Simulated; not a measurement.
# F12Br2Au2, a composed functional: a self-consistent calculation at fixed positions

Program: an electronic-structure code (development build), plane waves with its own PAW datasets. The cell is a known structure type with other elements put in, at an estimated volume, with no exact symmetry. It was generated, and needn't be a real material.

## Input

Lengths are in Å, energies in eV and positions fractional. Keys for the starting density, mixing and convergence are left out.

```yaml
crystal:
  lattice:
    - [5.42256681, -0.01194359, -0.04185133]
    - [-0.0128578, 5.96088073, 0.08651639]
    - [-1.79554008, 0.13102704, 8.77787834]
  atoms:
    - { symbol: F, position: [0.357503, 0.058308, 0.284484] }
    - { symbol: F, position: [0.650316, 0.55687, 0.706758] }
    - { symbol: F, position: [0.815184, 0.907055, 0.424872] }
    - { symbol: F, position: [0.205924, 0.384605, 0.576898] }
    - { symbol: F, position: [0.7227, 0.45608, 0.373134] }
    - { symbol: F, position: [0.283767, 0.952657, 0.634448] }
    - { symbol: F, position: [0.284436, 0.007863, 0.962434] }
    - { symbol: F, position: [0.693434, 0.518716, 0.055665] }
    - { symbol: F, position: [0.170278, 0.433838, 0.920408] }
    - { symbol: F, position: [0.802343, 0.93737, 0.0727] }
    - { symbol: Br, position: [0.455245, 0.245912, 0.681306] }
    - { symbol: Br, position: [0.558159, 0.760402, 0.331889] }
    - { symbol: Au, position: [0.254974, 0.248097, 0.081763] }
    - { symbol: Au, position: [0.751878, 0.730346, 0.915941] }
    - { symbol: F, position: [0.219504, 0.55431, 0.242255] }
    - { symbol: F, position: [0.751468, 0.054425, 0.763786] }
kpoints:
  mp_grid: { grid: [4, 3, 2], shift: [0.5, 0.5, 0.5] }
magnetization:
  spin_polarized: false
scf:
  occupations: { method: fermi_dirac }
  lower_state_search: "off"
hamiltonian:
  pseudopotentials: { kind: paw }
  xc: { exchange: rpw86, correlation: pbe }
basis:
  ecutwfc: 420
```

## Result

- Free energy: -41855.9794 eV per cell, -2615.9987 eV per atom (its zero depends on the PAW datasets)
- Energy extrapolated to zero smearing: -41855.9767 eV per cell
- Valence electrons: 136
- k-points at the start of the run: 12
- Spin: not polarised

Electrons near each atom are the smooth valence density's integral over a sphere (radii in Å: F 0.96, Br 1.40, Au 1.40). The spheres may overlap, only waves up to 11 Å⁻¹ are summed, and the values aren't ionic charges.

| Atom | Electrons |
|---|---|
| F 1 | 6.63 |
| F 2 | 6.61 |
| F 3 | 6.69 |
| F 4 | 6.73 |
| F 5 | 6.55 |
| F 6 | 6.56 |
| F 7 | 6.70 |
| F 8 | 6.71 |
| F 9 | 6.76 |
| F 10 | 6.68 |
| Br 11 | 6.74 |
| Br 12 | 6.42 |
| Au 13 | 18.22 |
| Au 14 | 18.02 |
| F 15 | 6.56 |
| F 16 | 6.63 |

Long-wave Fourier components of the smooth valence density, as its integral over the cell times exp(-iG·r), in electrons:

| h k l | d, Å | Re | Im |
|---|---|---|---|
| 0 0 1 | 8.761 | 26.4 | 0.12 |
| 0 1 0 | 5.959 | -0.77 | -0.46 |
| 1 0 0 | 5.304 | -12.5 | 0.64 |
| 1 0 -1 | 5.024 | 16.3 | 0.02 |
| 0 1 1 | 4.995 | -4.47 | 2.19 |
| 0 1 -1 | 4.862 | 2.65 | -1.76 |
| 0 0 2 | 4.380 | 10.4 | -0.47 |
| 1 0 1 | 4.170 | -6.81 | -0.73 |
| 1 1 0 | 3.965 | -39.2 | -2.66 |
| 1 -1 0 | 3.959 | 37.0 | -4.05 |
| 1 -1 -1 | 3.870 | 20.5 | -2.64 |
| 1 1 -1 | 3.813 | -22.8 | -2.34 |
| 1 0 -2 | 3.786 | 39.1 | -2.90 |
| 0 1 2 | 3.579 | -23.4 | -0.87 |

This state isn't known to be the ground state.
